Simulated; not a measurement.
# NdRbS2, PBE +U: a self-consistent calculation at fixed positions

Program: an electronic-structure code (development build), plane waves with its own PAW datasets. The cell is a known structure type with other elements put in, at an estimated volume. It was generated, and needn't be a real material.

## Input

Lengths are in Å, energies in eV and positions fractional. Keys for the starting density, mixing and convergence are left out.

```yaml
crystal:
  lattice:
    - [4.115435, 0.0, 0.0]
    - [-2.057717, 3.564078, 0.0]
    - [-2.057717, 1.188026, 7.742541]
  atoms:
    - { symbol: Nd, position: [0.5, 0.5, 0.5] }
    - { symbol: Rb, position: [0.0, 0.0, 0.0] }
    - { symbol: S, position: [0.2309, 0.7691, 0.6927] }
    - { symbol: S, position: [0.7691, 0.2309, 0.3073] }
kpoints:
  mp_grid: { grid: [5, 5, 3], shift: [0.5, 0.5, 0.5] }
magnetization:
  spin_polarized: false
scf:
  occupations: { method: gaussian, width: 0.0151 }
hamiltonian:
  pseudopotentials: { kind: paw }
  xc: pbe
  hubbard:
    projectors: all-electron-ortho-atomic
    sites: [{ species: Nd, l: f, u_eff: 2.8 }]
basis:
  ecutwfc: 420
```

## Result

- Free energy: -12406.2125 eV per cell, -3101.5531 eV per atom (its zero depends on the PAW datasets)
- Energy extrapolated to zero smearing: -12406.2122 eV per cell
- Valence electrons: 35
- k-points at the start of the run: 38 (the crystal's symmetry wasn't imposed)
- Spin: not polarised

Electrons near each atom are the smooth valence density's integral over a sphere (radii in Å: Nd 1.40, Rb 1.40, S 1.32). The spheres may overlap, only waves up to 11 Å⁻¹ are summed, and the values aren't ionic charges.

| Atom | Electrons |
|---|---|
| Nd 1 | 11.50 |
| Rb 2 | 7.47 |
| S 3 | 5.39 |
| S 4 | 5.39 |

Eigenvalues of the Hubbard occupation matrices (for one spin):

- Nd 1 4f: 0.01 0.01 0.01 0.04 0.05 0.56 0.99

Long-wave Fourier components of the smooth valence density, as its integral over the cell times exp(-iG·r), in electrons:

| h k l | d, Å | Re | Im |
|---|---|---|---|
| 0 0 1 | 7.742 | -8.25 | 0.00 |
| 0 0 2 | 3.871 | 8.14 | 0.00 |
| 0 1 0 | 3.523 | -1.91 | 0.00 |
| 1 0 0 | 3.523 | -1.91 | 0.00 |
| 1 -1 -1 | 3.523 | -1.91 | 0.00 |
| 0 1 1 | 3.407 | 6.01 | 0.00 |
| 1 0 -1 | 3.407 | 6.00 | 0.00 |
| 1 -1 0 | 3.407 | 6.01 | 0.00 |
| 0 1 -1 | 3.038 | 15.8 | 0.00 |
| 1 0 1 | 3.038 | 15.8 | 0.00 |
| 1 -1 -2 | 3.038 | 15.8 | 0.00 |
| 0 1 2 | 2.828 | 0.50 | 0.00 |
| 1 0 -2 | 2.828 | 0.49 | 0.00 |
| 1 -1 1 | 2.828 | 0.50 | 0.00 |

This state isn't known to be the ground state.
